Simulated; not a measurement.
# Ta2Er2O8, PBE: a self-consistent calculation at fixed positions

Program: an electronic-structure code (development build), plane waves with its own PAW datasets. The cell is strained, with displaced atoms. It was generated, and needn't be a real material.

## Input

Lengths are in Å, energies in eV and positions fractional. Keys for the starting density, mixing and convergence are left out.

```yaml
crystal:
  lattice:
    - [5.317598, 0.009776, -0.004665]
    - [0.010058, 5.462065, -0.012264]
    - [-0.579828, -0.012483, 5.072913]
  atoms:
    - { symbol: Ta, position: [0.239001, 0.304558, 0.986349] }
    - { symbol: Ta, position: [0.73703, 0.690191, 0.005477] }
    - { symbol: Er, position: [0.23857, 0.759703, 0.527746] }
    - { symbol: Er, position: [0.749745, 0.224365, 0.497425] }
    - { symbol: O, position: [0.487746, 0.461653, 0.279727] }
    - { symbol: O, position: [0.017734, 0.460212, 0.73885] }
    - { symbol: O, position: [0.506529, 0.551021, 0.727782] }
    - { symbol: O, position: [0.013733, 0.555805, 0.295498] }
    - { symbol: O, position: [0.112756, 0.074828, 0.242413] }
    - { symbol: O, position: [0.398984, 0.082015, 0.746624] }
    - { symbol: O, position: [0.908239, 0.906811, 0.759656] }
    - { symbol: O, position: [0.598394, 0.925598, 0.262655] }
kpoints:
  mp_grid: { grid: [4, 4, 4], shift: [0.5, 0.0, 0.5] }
magnetization:
  spin_polarized: false
scf:
  occupations: { method: fermi_dirac }
  lower_state_search: "off"
hamiltonian:
  pseudopotentials: { kind: paw }
  xc: pbe
basis:
  ecutwfc: 420
```

## Result

- Free energy: -48587.2719 eV per cell, -4048.9393 eV per atom (its zero depends on the PAW datasets)
- Energy extrapolated to zero smearing: -48586.6452 eV per cell
- Valence electrons: 118
- k-points at the start of the run: 32
- Spin: not polarised

Electrons near each atom are the smooth valence density's integral over a sphere (radii in Å: Ta 1.40, Er 1.40, O 0.95). The spheres may overlap, only waves up to 11 Å⁻¹ are summed, and the values aren't ionic charges.

| Atom | Electrons |
|---|---|
| Ta 1 | 11.68 |
| Ta 2 | 11.36 |
| Er 3 | 20.52 |
| Er 4 | 20.18 |
| O 5 | 5.73 |
| O 6 | 5.85 |
| O 7 | 5.83 |
| O 8 | 5.78 |
| O 9 | 5.66 |
| O 10 | 5.70 |
| O 11 | 5.68 |
| O 12 | 5.68 |

Long-wave Fourier components of the smooth valence density, as its integral over the cell times exp(-iG·r), in electrons:

| h k l | d, Å | Re | Im |
|---|---|---|---|
| 0 1 0 | 5.462 | -4.58 | 1.38 |
| 1 0 0 | 5.283 | 1.02 | -1.96 |
| 0 0 1 | 5.072 | -21.0 | 3.57 |
| 1 0 -1 | 3.888 | -4.08 | -1.10 |
| 1 1 0 | 3.803 | 11.6 | 2.87 |
| 1 -1 0 | 3.791 | -11.7 | 0.95 |
| 0 1 -1 | 3.725 | -3.41 | 0.14 |
| 0 1 1 | 3.708 | -8.15 | -1.12 |
| 1 0 1 | 3.466 | 2.84 | 0.52 |
| 1 1 -1 | 3.176 | -39.5 | -5.74 |
| 1 -1 -1 | 3.159 | 40.3 | 1.98 |
| 1 -1 1 | 2.928 | 42.9 | -1.50 |
| 1 1 1 | 2.925 | -40.8 | -2.62 |
| 0 2 0 | 2.731 | -12.1 | -3.95 |

This state isn't known to be the ground state.
